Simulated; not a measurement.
# Pt2Pb2, a composed functional: a self-consistent calculation at fixed positions

Program: an electronic-structure code (development build), plane waves with its own PAW datasets. The cell is disordered. It was generated, and needn't be a real material.

## Input

Lengths are in Å, energies in eV and positions fractional. Keys for the starting density, mixing and convergence are left out.

```yaml
crystal:
  lattice:
    - [4.173065, -0.388778, 0.30754]
    - [-0.214415, 4.536542, -0.639333]
    - [-1.165509, 0.028067, 4.803047]
  atoms:
    - { symbol: Pt, position: [0.054783, 0.021792, 0.932087] }
    - { symbol: Pt, position: [0.633862, 0.403346, 0.069843] }
    - { symbol: Pb, position: [0.927909, 0.468506, 0.611684] }
    - { symbol: Pb, position: [0.419518, 0.854945, 0.407475] }
kpoints:
  mp_grid: { grid: [5, 4, 4], shift: [0.5, 0.5, 0.0] }
magnetization:
  spin_polarized: false
scf:
  occupations: { method: gaussian, width: 0.1264 }
  lower_state_search: "off"
hamiltonian:
  pseudopotentials: { kind: paw }
  xc: { exchange: { rpbe: 0.64, slater: 0.36 }, correlation: pbesol }
basis:
  ecutwfc: 420
```

## Result

- Free energy: -48404.2635 eV per cell, -12101.0659 eV per atom (its zero depends on the PAW datasets)
- Energy extrapolated to zero smearing: -48404.2531 eV per cell
- Valence electrons: 64
- k-points at the start of the run: 40
- Spin: not polarised

Electrons near each atom are the smooth valence density's integral over a sphere (radii in Å: Pt 1.40, Pb 1.40). The spheres may overlap, only waves up to 11 Å⁻¹ are summed, and the values aren't ionic charges.

| Atom | Electrons |
|---|---|
| Pt 1 | 16.90 |
| Pt 2 | 16.91 |
| Pb 3 | 12.18 |
| Pb 4 | 12.03 |

Long-wave Fourier components of the smooth valence density, as its integral over the cell times exp(-iG·r), in electrons:

| h k l | d, Å | Re | Im |
|---|---|---|---|
| 0 0 1 | 4.823 | 9.70 | 0.86 |
| 0 1 0 | 4.487 | -1.34 | -3.98 |
| 1 0 0 | 4.085 | 3.97 | 5.09 |
| 0 1 -1 | 3.555 | 1.50 | -13.5 |
| 1 0 -1 | 3.446 | 2.50 | -12.1 |
| 1 -1 0 | 3.316 | -2.48 | -13.0 |
| 0 1 1 | 3.068 | 5.75 | -9.87 |
| 1 0 1 | 2.867 | 3.81 | 18.8 |
| 1 1 0 | 2.792 | 12.2 | -18.1 |
| 1 -1 -1 | 2.787 | 21.3 | -14.6 |
| 1 1 -1 | 2.682 | 21.2 | 5.65 |
| 1 -1 1 | 2.681 | 18.8 | -8.76 |
| 0 0 2 | 2.412 | 14.1 | -0.52 |
| 1 0 -2 | 2.268 | -10.6 | 0.66 |

This state isn't known to be the ground state.
